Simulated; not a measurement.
# Be8C4, a composed functional: a self-consistent calculation at fixed positions

Program: an electronic-structure code (development build), plane waves with its own PAW datasets. The cell is strained, with displaced atoms. It was generated, and needn't be a real material.

## Input

Lengths are in Å, energies in eV and positions fractional. Keys for the starting density, mixing and convergence are left out.

```yaml
crystal:
  lattice:
    - [-2.408325, 2.390489, 4.334145]
    - [2.048403, -2.057429, 3.987653]
    - [2.135586, 2.13118, -0.006716]
  atoms:
    - { symbol: Be, position: [0.12916, 0.128579, 0.473328] }
    - { symbol: Be, position: [0.115156, 0.606759, 0.019772] }
    - { symbol: Be, position: [0.62221, 0.120373, 0.016675] }
    - { symbol: Be, position: [0.638677, 0.618676, 0.507094] }
    - { symbol: Be, position: [0.374103, 0.363037, 0.511536] }
    - { symbol: Be, position: [0.371273, 0.880548, 0.001608] }
    - { symbol: Be, position: [0.880199, 0.381368, 0.988634] }
    - { symbol: Be, position: [0.867354, 0.882854, 0.48352] }
    - { symbol: C, position: [0.010781, 0.005145, 0.0031] }
    - { symbol: C, position: [0.00404, 0.504134, 0.485407] }
    - { symbol: C, position: [0.493555, 0.016394, 0.508943] }
    - { symbol: C, position: [0.503933, 0.505484, 0.988383] }
kpoints:
  mp_grid: { grid: [4, 4, 6], shift: [0.5, 0.5, 0.5] }
magnetization:
  spin_polarized: false
scf:
  occupations: { method: gaussian, width: 0.2636 }
  lower_state_search: "off"
hamiltonian:
  pseudopotentials: { kind: paw }
  xc: { exchange: { b88: 0.64, slater: 0.36 }, correlation: pbe }
basis:
  ecutwfc: 420
```

## Result

- Free energy: -1710.5885 eV per cell, -142.5490 eV per atom (its zero depends on the PAW datasets)
- Energy extrapolated to zero smearing: -1710.5882 eV per cell
- Valence electrons: 32
- k-points at the start of the run: 48
- Spin: not polarised

Electrons near each atom are the smooth valence density's integral over a sphere (radii in Å: Be 1.31, C 1.06). The spheres may overlap, only waves up to 11 Å⁻¹ are summed, and the values aren't ionic charges.

| Atom | Electrons |
|---|---|
| Be 1 | 3.44 |
| Be 2 | 3.36 |
| Be 3 | 3.29 |
| Be 4 | 3.18 |
| Be 5 | 3.44 |
| Be 6 | 3.27 |
| Be 7 | 3.36 |
| Be 8 | 3.16 |
| C 9 | 4.16 |
| C 10 | 4.28 |
| C 11 | 4.25 |
| C 12 | 4.14 |

Long-wave Fourier components of the smooth valence density, as its integral over the cell times exp(-iG·r), in electrons:

| h k l | d, Å | Re | Im |
|---|---|---|---|
| 1 0 0 | 5.294 | 0.09 | -0.31 |
| 0 1 0 | 4.744 | -0.03 | -0.50 |
| 1 1 0 | 4.141 | -0.48 | -0.17 |
| 1 -1 0 | 3.133 | -0.02 | -0.55 |
| 0 0 1 | 3.017 | -0.02 | -0.18 |
| 2 0 0 | 2.647 | 8.82 | -0.34 |
| 2 1 0 | 2.639 | -0.09 | -0.08 |
| 1 0 -1 | 2.626 | 0.09 | 0.70 |
| 1 0 1 | 2.617 | -0.01 | -0.62 |
| 0 1 -1 | 2.547 | -0.04 | 0.24 |
| 0 1 1 | 2.544 | 0.00 | 0.18 |
| 1 1 -1 | 2.444 | 7.47 | -0.77 |
| 1 1 1 | 2.433 | 7.56 | -0.38 |
| 1 2 0 | 2.427 | 0.12 | 0.15 |

This state isn't known to be the ground state.
